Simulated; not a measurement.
# B3N6LiSr4, PBE: a self-consistent calculation at fixed positions

Program: an electronic-structure code (development build), plane waves with its own PAW datasets. The cell is a slab in vacuum. It was generated, and needn't be a real material.

## Input

Lengths are in Å, energies in eV and positions fractional. Keys for the starting density, mixing and convergence are left out.

```yaml
crystal:
  lattice:
    - [6.620706, 0.0, 0.0]
    - [-2.086489, -6.314065, 0.0]
    - [0.0, 0.0, 15.343231]
  atoms:
    - { symbol: B, position: [0.043311, 0.964775, 0.035299] }
    - { symbol: B, position: [0.542038, 0.447649, 0.038276] }
    - { symbol: B, position: [0.815301, 0.227593, 0.214018] }
    - { symbol: "N", position: [0.460264, 0.552691, 0.323692] }
    - { symbol: "N", position: [0.119272, 0.874007, 0.320764] }
    - { symbol: "N", position: [0.140047, 0.873317, 0.095896] }
    - { symbol: "N", position: [0.432924, 0.524633, 0.098907] }
    - { symbol: "N", position: [0.592598, 0.022537, 0.211631] }
    - { symbol: "N", position: [0.003954, 0.390311, 0.212079] }
    - { symbol: Li, position: [0.292044, 0.709012, 0.211344] }
    - { symbol: Sr, position: [0.039128, 0.461957, 0.033461] }
    - { symbol: Sr, position: [0.298796, 0.196373, 0.210854] }
    - { symbol: Sr, position: [0.562647, 0.956242, 0.030496] }
    - { symbol: Sr, position: [0.801699, 0.721953, 0.20361] }
kpoints:
  mp_grid: { grid: [3, 3, 1], shift: [0.0, 0.0, 0.0] }
magnetization:
  spin_polarized: false
scf:
  occupations: { method: fermi_dirac }
  lower_state_search: "off"
hamiltonian:
  pseudopotentials: { kind: paw }
  xc: pbe
basis:
  ecutwfc: 420
```

## Result

- Free energy: -17149.1040 eV per cell, -1224.9360 eV per atom (its zero depends on the PAW datasets)
- Energy extrapolated to zero smearing: -17148.8288 eV per cell
- Valence electrons: 82
- k-points at the start of the run: 5
- Spin: not polarised

Electrons near each atom are the smooth valence density's integral over a sphere (radii in Å: B 1.15, N 1.02, Li 1.40, Sr 1.40). The spheres may overlap, only waves up to 11 Å⁻¹ are summed, and the values aren't ionic charges.

| Atom | Electrons |
|---|---|
| B 1 | 3.21 |
| B 2 | 3.22 |
| B 3 | 3.44 |
| N 4 | 4.23 |
| N 5 | 4.27 |
| N 6 | 4.96 |
| N 7 | 4.95 |
| N 8 | 4.66 |
| N 9 | 4.93 |
| Li 10 | 2.61 |
| Sr 11 | 7.97 |
| Sr 12 | 8.06 |
| Sr 13 | 7.97 |
| Sr 14 | 8.02 |

Long-wave Fourier components of the smooth valence density, as its integral over the cell times exp(-iG·r), in electrons:

| h k l | d, Å | Re | Im |
|---|---|---|---|
| 0 0 1 | 15.343 | 36.6 | -53.8 |
| 0 0 2 | 7.672 | -10.0 | -26.1 |
| 0 1 0 | 6.314 | -0.47 | 5.60 |
| 1 0 0 | 6.286 | -0.83 | -6.58 |
| 0 1 1 | 5.839 | 3.31 | 0.77 |
| 0 1 -1 | 5.839 | -3.36 | 0.62 |
| 1 0 1 | 5.817 | -4.63 | -0.19 |
| 1 0 -1 | 5.817 | 5.09 | -1.14 |
| 1 -1 0 | 5.378 | -0.06 | 0.71 |
| 0 0 3 | 5.114 | 2.33 | 1.96 |
| 1 -1 1 | 5.075 | -8.39 | -0.14 |
| 1 -1 -1 | 5.075 | -3.90 | 8.04 |
| 0 1 2 | 4.875 | -2.13 | 1.45 |
| 0 1 -2 | 4.875 | -0.37 | 1.67 |

This state isn't known to be the ground state.
